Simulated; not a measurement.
# Pt2In4ScCo3B2, r2SCAN: a self-consistent calculation at fixed positions

Program: an electronic-structure code (development build), plane waves with its own PAW datasets. The cell is a stack of two films. It was generated, and needn't be a real material.

## Input

Lengths are in Å, energies in eV and positions fractional. Keys for the starting density, mixing and convergence are left out.

```yaml
crystal:
  lattice:
    - [4.8109, -0.009988, 0.010611]
    - [2.414099, -4.186361, 0.001601]
    - [0.025054, 0.0101, 11.371285]
  atoms:
    - { symbol: Pt, position: [0.155107, 0.265064, 0.142047] }
    - { symbol: Pt, position: [0.504078, 0.629055, 0.448579] }
    - { symbol: In, position: [0.493026, 0.620755, 0.229428] }
    - { symbol: In, position: [0.845779, 0.922877, 0.540048] }
    - { symbol: In, position: [0.859933, 0.900224, 0.070495] }
    - { symbol: In, position: [0.153244, 0.277754, 0.383386] }
    - { symbol: Sc, position: [0.157052, 0.072226, 0.891525] }
    - { symbol: Co, position: [0.152483, 0.553607, 0.72325] }
    - { symbol: Co, position: [0.654444, 0.062961, 0.73495] }
    - { symbol: Co, position: [0.661012, 0.581509, 0.742074] }
    - { symbol: B, position: [0.807606, 0.753836, 0.884093] }
    - { symbol: B, position: [0.497672, 0.37898, 0.877358] }
kpoints:
  mp_grid: { grid: [4, 4, 2], shift: [0.0, 0.5, 0.5] }
magnetization:
  spin_polarized: false
scf:
  occupations: { method: fermi_dirac }
  lower_state_search: "off"
hamiltonian:
  pseudopotentials: { kind: paw }
  xc: r2scan
basis:
  ecutwfc: 500
```

## Result

- Free energy: -65366.7161 eV per cell, -5447.2263 eV per atom (its zero depends on the PAW datasets)
- Energy extrapolated to zero smearing: -65366.5648 eV per cell
- Valence electrons: 156
- k-points at the start of the run: 16
- Spin: not polarised

Electrons near each atom are the smooth valence density's integral over a sphere (radii in Å: Pt 1.40, In 1.40, Sc 1.40, Co 1.39, B 1.15). The spheres may overlap, only waves up to 11 Å⁻¹ are summed, and the values aren't ionic charges.

| Atom | Electrons |
|---|---|
| Pt 1 | 16.95 |
| Pt 2 | 16.99 |
| In 3 | 11.48 |
| In 4 | 11.51 |
| In 5 | 11.53 |
| In 6 | 11.40 |
| Sc 7 | 9.38 |
| Co 8 | 16.76 |
| Co 9 | 17.14 |
| Co 10 | 16.88 |
| B 11 | 2.63 |
| B 12 | 2.49 |

Long-wave Fourier components of the smooth valence density, as its integral over the cell times exp(-iG·r), in electrons:

| h k l | d, Å | Re | Im |
|---|---|---|---|
| 0 0 1 | 11.371 | -6.90 | 18.1 |
| 0 0 2 | 5.686 | -27.0 | -7.42 |
| 0 1 0 | 4.181 | -10.3 | 6.89 |
| 1 1 0 | 4.178 | -8.14 | -0.25 |
| 1 0 0 | 4.163 | -3.06 | 3.51 |
| 0 1 -1 | 3.927 | 23.1 | -13.4 |
| 1 1 1 | 3.925 | -32.7 | -0.96 |
| 0 1 1 | 3.922 | 2.87 | -10.5 |
| 1 1 -1 | 3.918 | 16.8 | 0.29 |
| 1 0 1 | 3.915 | -7.41 | -8.78 |
| 1 0 -1 | 3.903 | 36.7 | -3.15 |
| 0 0 3 | 3.790 | -14.5 | -48.3 |
| 0 1 -2 | 3.371 | 20.7 | 8.26 |
| 1 1 2 | 3.371 | 31.0 | 5.85 |

This state isn't known to be the ground state.
